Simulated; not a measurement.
# Lu2Ge4, PBE: a self-consistent calculation at fixed positions

Program: an electronic-structure code (development build), plane waves with its own PAW datasets. The cell is a known structure type with other elements put in, at an estimated volume. It was generated, and needn't be a real material.

## Input

Lengths are in Å, energies in eV and positions fractional. Keys for the starting density, mixing and convergence are left out.

```yaml
crystal:
  lattice:
    - [3.956772, 0.0, 0.0]
    - [1.978386, -7.779972, 0.0]
    - [0.0, 0.0, -3.919853]
  atoms:
    - { symbol: Lu, position: [0.106, 0.788, 0.75] }
    - { symbol: Lu, position: [0.894, 0.212, 0.25] }
    - { symbol: Ge, position: [0.75, 0.5, 0.75] }
    - { symbol: Ge, position: [0.25, 0.5, 0.25] }
    - { symbol: Ge, position: [0.441, 0.118, 0.75] }
    - { symbol: Ge, position: [0.559, 0.882, 0.25] }
kpoints:
  mp_grid: { grid: [5, 3, 5], shift: [0.0, 0.0, 0.5] }
magnetization:
  spin_polarized: false
scf:
  occupations: { method: fermi_dirac, width: 0.0128 }
  lower_state_search: "off"
hamiltonian:
  pseudopotentials: { kind: paw }
  xc: pbe
basis:
  ecutwfc: 420
```

## Result

- Free energy: -46648.0057 eV per cell, -7774.6676 eV per atom (its zero depends on the PAW datasets)
- Energy extrapolated to zero smearing: -46648.0042 eV per cell
- Valence electrons: 106
- k-points at the start of the run: 24
- Spin: not polarised

Electrons near each atom are the smooth valence density's integral over a sphere (radii in Å: Lu 1.40, Ge 1.40). The spheres may overlap, only waves up to 11 Å⁻¹ are summed, and the values aren't ionic charges.

| Atom | Electrons |
|---|---|
| Lu 1 | 22.94 |
| Lu 2 | 22.94 |
| Ge 3 | 12.89 |
| Ge 4 | 12.89 |
| Ge 5 | 13.03 |
| Ge 6 | 13.03 |

Long-wave Fourier components of the smooth valence density, as its integral over the cell times exp(-iG·r), in electrons:

| h k l | d, Å | Re | Im |
|---|---|---|---|
| 0 1 0 | 7.780 | 4.16 | 0.00 |
| 0 2 0 | 3.890 | -10.9 | 0.00 |
| 1 0 0 | 3.835 | 10.2 | 0.00 |
| 1 1 0 | 3.835 | 10.2 | 0.00 |
| 0 1 1 | 3.501 | -22.0 | 0.00 |
| 0 1 -1 | 3.501 | 22.0 | 0.00 |
| 1 -1 0 | 3.146 | -23.4 | 0.00 |
| 1 2 0 | 3.146 | -23.4 | 0.00 |
| 0 2 1 | 2.761 | 3.41 | 0.00 |
| 0 2 -1 | 2.761 | -3.41 | 0.00 |
| 1 0 1 | 2.741 | 8.34 | 0.00 |
| 1 0 -1 | 2.741 | -8.34 | 0.00 |
| 1 1 1 | 2.741 | -8.34 | 0.00 |
| 1 1 -1 | 2.741 | 8.34 | 0.00 |

This state isn't known to be the ground state.
